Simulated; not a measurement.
# TbPd3, a composed functional +U: a self-consistent calculation at fixed positions

Program: an electronic-structure code (development build), plane waves with its own PAW datasets. The cell is a known structure type with other elements put in, at an estimated volume. It was generated, and needn't be a real material.

## Input

Lengths are in Å, energies in eV and positions fractional. Keys for the starting density, mixing and convergence are left out.

```yaml
crystal:
  lattice:
    - [4.097013, 0.0, 0.0]
    - [0.0, 4.097013, 0.0]
    - [0.0, 0.0, 4.097013]
  atoms:
    - { symbol: Tb, position: [0.0, 0.0, 0.0] }
    - { symbol: Pd, position: [0.0, 0.5, 0.5] }
    - { symbol: Pd, position: [0.5, 0.0, 0.5] }
    - { symbol: Pd, position: [0.5, 0.5, 0.0] }
kpoints:
  mp_grid: { grid: [5, 5, 5], shift: [0.0, 0.0, 0.0] }
magnetization:
  spin_polarized: false
scf:
  occupations: { method: fermi_dirac, width: 0.0169 }
hamiltonian:
  pseudopotentials: { kind: paw }
  xc: { exchange: pbe, correlation: pbe }
  hubbard: { projectors: atomic, sites: [{ species: Tb, l: f, u_eff: 4.48 }] }
basis:
  ecutwfc: 420
```

## Result

- Free energy: -30858.7650 eV per cell, -7714.6913 eV per atom (its zero depends on the PAW datasets)
- Energy extrapolated to zero smearing: -30858.7635 eV per cell
- Valence electrons: 73
- k-points at the start of the run: 63 (the crystal's symmetry wasn't imposed)
- Spin: not polarised

Electrons near each atom are the smooth valence density's integral over a sphere (radii in Å: Tb 1.40, Pd 1.40). The spheres may overlap, only waves up to 11 Å⁻¹ are summed, and the values aren't ionic charges.

| Atom | Electrons |
|---|---|
| Tb 1 | 16.93 |
| Pd 2 | 17.34 |
| Pd 3 | 17.34 |
| Pd 4 | 17.34 |

Eigenvalues of the Hubbard occupation matrices (for one spin):

- Tb 1 4f: 0.04 0.04 0.04 1.00 1.00 1.00 1.00

Long-wave Fourier components of the smooth valence density, as its integral over the cell times exp(-iG·r), in electrons:

| h k l | d, Å | Re | Im |
|---|---|---|---|
| 0 0 1 | 4.097 | -0.09 | 0.00 |
| 0 1 0 | 4.097 | -0.09 | 0.00 |
| 1 0 0 | 4.097 | -0.09 | 0.00 |
| 0 1 1 | 2.897 | -0.11 | 0.00 |
| 0 1 -1 | 2.897 | -0.11 | 0.00 |
| 1 0 1 | 2.897 | -0.11 | 0.00 |
| 1 0 -1 | 2.897 | -0.11 | 0.00 |
| 1 1 0 | 2.897 | -0.11 | 0.00 |
| 1 -1 0 | 2.897 | -0.11 | 0.00 |
| 1 1 1 | 2.365 | 37.0 | 0.00 |
| 1 1 -1 | 2.365 | 37.0 | 0.00 |
| 1 -1 1 | 2.365 | 37.0 | 0.00 |
| 1 -1 -1 | 2.365 | 37.0 | 0.00 |
| 0 0 2 | 2.049 | 30.8 | 0.00 |

This state isn't known to be the ground state.
